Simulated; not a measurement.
# Ti3V3Ce3, PBE +U: a self-consistent calculation at fixed positions

Program: an electronic-structure code (development build), plane waves with its own PAW datasets. The cell is a known structure type with other elements put in, at an estimated volume. It was generated, and needn't be a real material.

## Input

Lengths are in Å, energies in eV and positions fractional. Keys for the starting density, mixing and convergence are left out.

```yaml
crystal:
  lattice:
    - [3.69063556, 6.39236478, 0.0]
    - [-3.69063556, 6.39236478, 0.0]
    - [0.0, 0.0, 4.45994711]
  atoms:
    - { symbol: Ti, position: [0.0, 0.0, 0.0], spin: 1.0 }
    - { symbol: Ti, position: [0.3333, 0.3334, 0.5], spin: 1.0 }
    - { symbol: Ti, position: [0.6667, 0.6666, 0.5], spin: 1.0 }
    - { symbol: V, position: [0.7572, 0.2428, 0.5], spin: 2.0 }
    - { symbol: V, position: [0.2428, 0.0, 0.5], spin: 2.0 }
    - { symbol: V, position: [0.0, 0.7572, 0.5], spin: 2.0 }
    - { symbol: Ce, position: [0.4224, 0.5776, 0.0], spin: 1.0 }
    - { symbol: Ce, position: [0.5776, 0.0, 0.0], spin: 1.0 }
    - { symbol: Ce, position: [0.0, 0.4224, 0.0], spin: 1.0 }
kpoints:
  mp_grid: { grid: [3, 3, 4], shift: [0.0, 0.0, 0.5] }
magnetization:
  spin_polarized: true
scf:
  occupations: { method: fermi_dirac, width: 0.101 }
hamiltonian:
  pseudopotentials: { kind: paw }
  xc: pbe
  hubbard:
    projectors: all-electron-ortho-atomic
    sites:
      - { species: Ce, l: f, u_eff: 6.73 }
      - { species: Ti, l: d, u_eff: 5.24 }
      - { species: V, l: d, u_eff: 5.25 }
basis:
  ecutwfc: 420
```

## Result

- Free energy: -35935.9048 eV per cell, -3992.8783 eV per atom (its zero depends on the PAW datasets)
- Energy extrapolated to zero smearing: -35935.7970 eV per cell
- Valence electrons: 111
- k-points at the start of the run: 18 (the crystal's symmetry wasn't imposed)
- Spin: collinear
- Total spin moment of the cell: about 0.5 μB

Electrons near each atom are the smooth valence density's integral over a sphere (radii in Å: Ti 1.40, V 1.40, Ce 1.40). The spheres may overlap, only waves up to 11 Å⁻¹ are summed, and the values aren't ionic charges. The spin moments are the program's own, from other spheres that don't overlap.

| Atom | Electrons | Spin moment, μB |
|---|---|---|
| Ti 1 | 10.93 | -1.90 |
| Ti 2 | 10.92 | -1.94 |
| Ti 3 | 10.92 | -1.94 |
| V 4 | 11.99 | 3.05 |
| V 5 | 12.00 | 3.07 |
| V 6 | 12.00 | 3.06 |
| Ce 7 | 9.43 | -1.07 |
| Ce 8 | 9.43 | -1.07 |
| Ce 9 | 9.43 | -1.07 |

Long-wave Fourier components of the smooth valence density, as its integral over the cell times exp(-iG·r), in electrons:

| h k l | d, Å | Re | Im |
|---|---|---|---|
| 0 1 0 | 6.392 | 5.36 | -0.01 |
| 1 0 0 | 6.392 | 5.38 | 0.01 |
| 1 1 0 | 6.392 | 5.37 | 0.00 |
| 0 0 1 | 4.460 | -18.1 | 0.00 |
| 1 -1 0 | 3.691 | 9.27 | -7.32 |
| 1 2 0 | 3.691 | 9.29 | -7.36 |
| 2 1 0 | 3.691 | 9.29 | 7.36 |
| 0 1 1 | 3.658 | 1.80 | -0.02 |
| 0 1 -1 | 3.658 | 1.80 | -0.02 |
| 1 0 1 | 3.658 | 1.80 | 0.02 |
| 1 0 -1 | 3.658 | 1.79 | 0.02 |
| 1 1 1 | 3.658 | 1.80 | 0.00 |
| 1 1 -1 | 3.658 | 1.80 | 0.00 |
| 0 2 0 | 3.196 | 2.11 | -0.02 |

This state isn't known to be the ground state. An open f shell has many self-consistent states, and a run often ends in a higher one.
